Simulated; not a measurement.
# Os2Ti2O6, a composed functional: a self-consistent calculation at fixed positions

Program: an electronic-structure code (development build), plane waves with its own PAW datasets. The cell is a known structure type with other elements put in, at an estimated volume. It was generated, and needn't be a real material.

## Input

Lengths are in Å, energies in eV and positions fractional. Keys for the starting density, mixing and convergence are left out.

```yaml
crystal:
  lattice:
    - [2.382174, -1.659975, -4.250836]
    - [0.0, 2.903483, -4.250836]
    - [3.179957, 1.659975, 4.250836]
  atoms:
    - { symbol: Os, position: [0.353, 0.353, 0.059] }
    - { symbol: Os, position: [0.647, 0.647, 0.941] }
    - { symbol: Ti, position: [0.142, 0.142, 0.426] }
    - { symbol: Ti, position: [0.858, 0.858, 0.574] }
    - { symbol: O, position: [0.555, 0.945, 0.75] }
    - { symbol: O, position: [0.25, 0.555, 0.75] }
    - { symbol: O, position: [0.945, 0.25, 0.75] }
    - { symbol: O, position: [0.445, 0.055, 0.25] }
    - { symbol: O, position: [0.75, 0.445, 0.25] }
    - { symbol: O, position: [0.055, 0.75, 0.25] }
kpoints:
  mp_grid: { grid: [4, 4, 4], shift: [0.0, 0.0, 0.5] }
magnetization:
  spin_polarized: false
scf:
  occupations: { method: fermi_dirac }
  lower_state_search: "off"
hamiltonian:
  pseudopotentials: { kind: paw }
  xc: { exchange: { slater: 0.51, pbe: 0.49 }, correlation: lyp }
basis:
  ecutwfc: 420
```

## Result

- Free energy: -30655.9840 eV per cell, -3065.5984 eV per atom (its zero depends on the PAW datasets)
- Energy extrapolated to zero smearing: -30655.8335 eV per cell
- Valence electrons: 92
- k-points at the start of the run: 12
- Spin: not polarised

Electrons near each atom are the smooth valence density's integral over a sphere (radii in Å: Os 1.40, Ti 1.40, O 0.95). The spheres may overlap, only waves up to 11 Å⁻¹ are summed, and the values aren't ionic charges.

| Atom | Electrons |
|---|---|
| Os 1 | 15.20 |
| Os 2 | 15.20 |
| Ti 3 | 11.48 |
| Ti 4 | 11.48 |
| O 5 | 5.75 |
| O 6 | 5.75 |
| O 7 | 5.75 |
| O 8 | 5.75 |
| O 9 | 5.75 |
| O 10 | 5.75 |

Long-wave Fourier components of the smooth valence density, as its integral over the cell times exp(-iG·r), in electrons:

| h k l | d, Å | Re | Im |
|---|---|---|---|
| 0 0 1 | 4.702 | 6.23 | 0.00 |
| 1 0 0 | 4.251 | -2.91 | 0.00 |
| 0 1 0 | 4.251 | -2.91 | 0.00 |
| 1 1 -1 | 4.251 | -2.91 | 0.00 |
| 0 1 -1 | 3.768 | -12.7 | 0.00 |
| 1 0 -1 | 3.768 | -12.7 | 0.00 |
| 1 1 0 | 3.768 | -12.7 | 0.00 |
| 1 0 1 | 2.766 | -23.7 | 0.00 |
| 1 1 -2 | 2.766 | -23.7 | 0.00 |
| 0 1 1 | 2.766 | -23.7 | 0.00 |
| 1 2 -1 | 2.574 | 16.5 | 0.00 |
| 1 -1 0 | 2.574 | 16.5 | 0.00 |
| 2 1 -1 | 2.574 | 16.5 | 0.00 |
| 0 1 -2 | 2.384 | -1.68 | 0.00 |

This state isn't known to be the ground state.
